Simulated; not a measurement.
# Ba2PdO3, r2SCAN0: a self-consistent calculation at fixed positions

Program: an electronic-structure code (development build), plane waves with its own PAW datasets. The cell is strained, with displaced atoms. It was generated, and needn't be a real material.

## Input

Lengths are in Å, energies in eV and positions fractional. Keys for the starting density, mixing and convergence are left out.

```yaml
crystal:
  lattice:
    - [0.04355, -0.033065, 3.93251]
    - [-0.047781, -4.188846, 0.035167]
    - [6.608009, 2.189038, -1.908147]
  atoms:
    - { symbol: Ba, position: [0.351455, 0.345766, 0.701949] }
    - { symbol: Ba, position: [0.642776, 0.652184, 0.299787] }
    - { symbol: Pd, position: [0.006572, 0.001296, 0.00199], spin: 1.0 }
    - { symbol: O, position: [0.99818, 0.49644, 0.991959] }
    - { symbol: O, position: [0.153766, 0.147813, 0.307772] }
    - { symbol: O, position: [0.846658, 0.84972, 0.693343] }
kpoints:
  mp_grid: { grid: [3, 3, 2], shift: [0, 0, 0] }
magnetization:
  spin_polarized: true
scf:
  occupations: { method: fermi_dirac, width: 0.0191 }
hamiltonian:
  pseudopotentials: { kind: paw }
  xc: r2scan0
basis:
  ecutwfc: 500
```

## Result

The hybrid ran on the mesh above. Its free energy and density were then corrected to a 5×5×3 mesh, by adding the change that an r2SCAN run showed between the two meshes.

- Free energy: -20623.6262 eV per cell, -3437.2710 eV per atom (its zero depends on the PAW datasets)
- Valence electrons: 56
- k-points at the start of the run: 10
- Spin: collinear, with every site's spin moment under 0.01 μB

Electrons near each atom are the smooth valence density's integral over a sphere (radii in Å: Ba 1.40, Pd 1.40, O 0.95). The spheres may overlap, only waves up to 11 Å⁻¹ are summed, and the values aren't ionic charges.

| Atom | Electrons |
|---|---|
| Ba 1 | 7.38 |
| Ba 2 | 7.37 |
| Pd 3 | 17.46 |
| O 4 | 5.68 |
| O 5 | 5.67 |
| O 6 | 5.66 |

Long-wave Fourier components of the smooth valence density, as its integral over the cell times exp(-iG·r), in electrons:

| h k l | d, Å | Re | Im |
|---|---|---|---|
| 0 0 1 | 6.603 | 13.3 | 0.15 |
| 0 1 -1 | 4.019 | 7.95 | 0.21 |
| 0 1 0 | 3.965 | 8.84 | -0.23 |
| 1 0 0 | 3.792 | 18.5 | -0.61 |
| 1 0 -1 | 3.745 | 18.8 | -0.70 |
| 0 0 2 | 3.302 | 3.18 | 0.28 |
| 0 1 -2 | 3.070 | 4.80 | 0.55 |
| 0 1 1 | 2.999 | 4.76 | -0.61 |
| 1 0 1 | 2.966 | 13.3 | -0.22 |
| 1 0 -2 | 2.900 | 13.0 | -0.45 |
| 1 1 -1 | 2.891 | 22.1 | -0.06 |
| 1 -1 0 | 2.842 | 21.7 | -0.33 |
| 1 1 0 | 2.649 | 1.81 | -0.71 |
| 1 1 -2 | 2.648 | 1.37 | -0.07 |

This state isn't known to be the ground state.
